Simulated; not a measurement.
# Ag2, PBE: a self-consistent calculation at fixed positions

Program: an electronic-structure code (development build), plane waves with its own PAW datasets. The system is an isolated atom, molecule or cluster in a periodic box.

## Input

Lengths are in Å, energies in eV and positions fractional. Keys for the starting density, mixing and convergence are left out.

```yaml
crystal:
  lattice:
    - [10.89455, 0.0, 0.0]
    - [0.0, 13.92938, 0.0]
    - [0.0, 0.0, 11.463221]
  atoms:
    - { symbol: Ag, position: [0.028249, 0.714036, 0.647894] }
    - { symbol: Ag, position: [0.88018, 0.885247, 0.690068] }
kpoints:
  mp_grid: { grid: [1, 1, 1], shift: [0.0, 0.0, 0.0] }
magnetization:
  spin_polarized: false
scf:
  occupations: { method: fermi_dirac }
  lower_state_search: "off"
hamiltonian:
  pseudopotentials: { kind: paw }
  xc: pbe
basis:
  ecutwfc: 420
```

## Result

- Free energy: -15177.5852 eV per cell, -7588.7926 eV per atom (its zero depends on the PAW datasets)
- Energy extrapolated to zero smearing: -15177.5848 eV per cell
- Valence electrons: 38
- k-points at the start of the run: 1
- Spin: not polarised

Electrons near each atom are the smooth valence density's integral over a sphere (radii in Å: Ag 1.40). The spheres may overlap, only waves up to 11 Å⁻¹ are summed, and the values aren't ionic charges.

| Atom | Electrons |
|---|---|
| Ag 1 | 17.81 |
| Ag 2 | 17.81 |

Long-wave Fourier components of the smooth valence density, as its integral over the cell times exp(-iG·r), in electrons:

| h k l | d, Å | Re | Im |
|---|---|---|---|
| 0 1 0 | 13.929 | 9.82 | 30.5 |
| 0 0 1 | 11.463 | -17.8 | 31.8 |
| 1 0 0 | 10.895 | 31.5 | 9.31 |
| 0 1 1 | 8.851 | -27.8 | -5.55 |
| 0 1 -1 | 8.851 | 22.6 | -24.2 |
| 1 1 0 | 8.582 | 0.87 | 35.8 |
| 1 -1 0 | 8.582 | 11.0 | -16.1 |
| 1 0 1 | 7.897 | -24.0 | 23.5 |
| 1 0 -1 | 7.897 | -6.46 | -28.7 |
| 0 2 0 | 6.965 | -13.6 | 9.80 |
| 1 1 1 | 6.870 | -30.1 | -15.9 |
| 1 1 -1 | 6.870 | 29.9 | -17.7 |
| 1 -1 1 | 6.870 | 10.1 | 20.2 |
| 1 -1 -1 | 6.870 | -14.8 | -1.35 |

This state isn't known to be the ground state.
